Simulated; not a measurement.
# B2Tm, HSE06: a self-consistent calculation at fixed positions

Program: an electronic-structure code (development build), plane waves with its own PAW datasets. The cell is a known structure type with other elements put in, at an estimated volume. It was generated, and needn't be a real material.

## Input

Lengths are in Å, energies in eV and positions fractional. Keys for the starting density, mixing and convergence are left out.

```yaml
crystal:
  lattice:
    - [3.295361, 0.0, 0.0]
    - [-1.64768, 2.853866, 0.0]
    - [0.0, 0.0, 3.764545]
  atoms:
    - { symbol: B, position: [0.3333, 0.6667, 0.5], spin: 0.0 }
    - { symbol: B, position: [0.6666, 0.3333, 0.5], spin: 0.0 }
    - { symbol: Tm, position: [0.0, 0.0, 0.0], spin: 2.0 }
kpoints:
  mp_grid: { grid: [4, 4, 3], shift: [0, 0, 0] }
magnetization:
  spin_polarized: true
scf:
  occupations: { method: fermi_dirac }
hamiltonian:
  pseudopotentials: { kind: paw }
  xc: hse06
basis:
  ecutwfc: 420
```

## Result

The hybrid ran on the mesh above. Its free energy and density were then corrected to a 6×6×5 mesh, by adding the change that a PBE run showed between the two meshes.

- Free energy: -13224.6411 eV per cell, -4408.2137 eV per atom (its zero depends on the PAW datasets)
- Valence electrons: 29
- Spin: collinear
- Total spin moment of the cell: about 2.0 μB

Electrons near each atom are the smooth valence density's integral over a sphere (radii in Å: B 1.15, Tm 1.40). The spheres may overlap, only waves up to 11 Å⁻¹ are summed, and the values aren't ionic charges. The spin moments are the program's own, from other spheres that don't overlap.

| Atom | Electrons | Spin moment, μB |
|---|---|---|
| B 1 | 2.94 | -0.01 |
| B 2 | 2.94 | -0.01 |
| Tm 3 | 20.94 | 2.03 |

Long-wave Fourier components of the smooth valence density, as its integral over the cell times exp(-iG·r), in electrons:

| h k l | d, Å | Re | Im |
|---|---|---|---|
| 0 0 1 | 3.764 | 13.8 | 0.00 |
| 1 0 0 | 2.854 | 13.8 | 0.00 |
| 1 -1 0 | 2.854 | 13.8 | 0.00 |
| 0 1 0 | 2.854 | 13.8 | 0.00 |
| 1 0 1 | 2.274 | 13.6 | 0.00 |
| 1 0 -1 | 2.274 | 13.6 | 0.00 |
| 1 -1 1 | 2.274 | 13.6 | 0.00 |
| 1 -1 -1 | 2.274 | 13.6 | 0.00 |
| 0 1 1 | 2.274 | 13.6 | 0.00 |
| 0 1 -1 | 2.274 | 13.6 | 0.00 |
| 0 0 2 | 1.882 | 11.4 | 0.00 |
| 2 -1 0 | 1.648 | 9.32 | 0.00 |
| 1 1 0 | 1.648 | 9.34 | 0.00 |
| 1 -2 0 | 1.648 | 9.34 | 0.00 |

This state isn't known to be the ground state. A hybrid can settle in a wrong state on a partly filled d or f shell, so these values are doubtful.
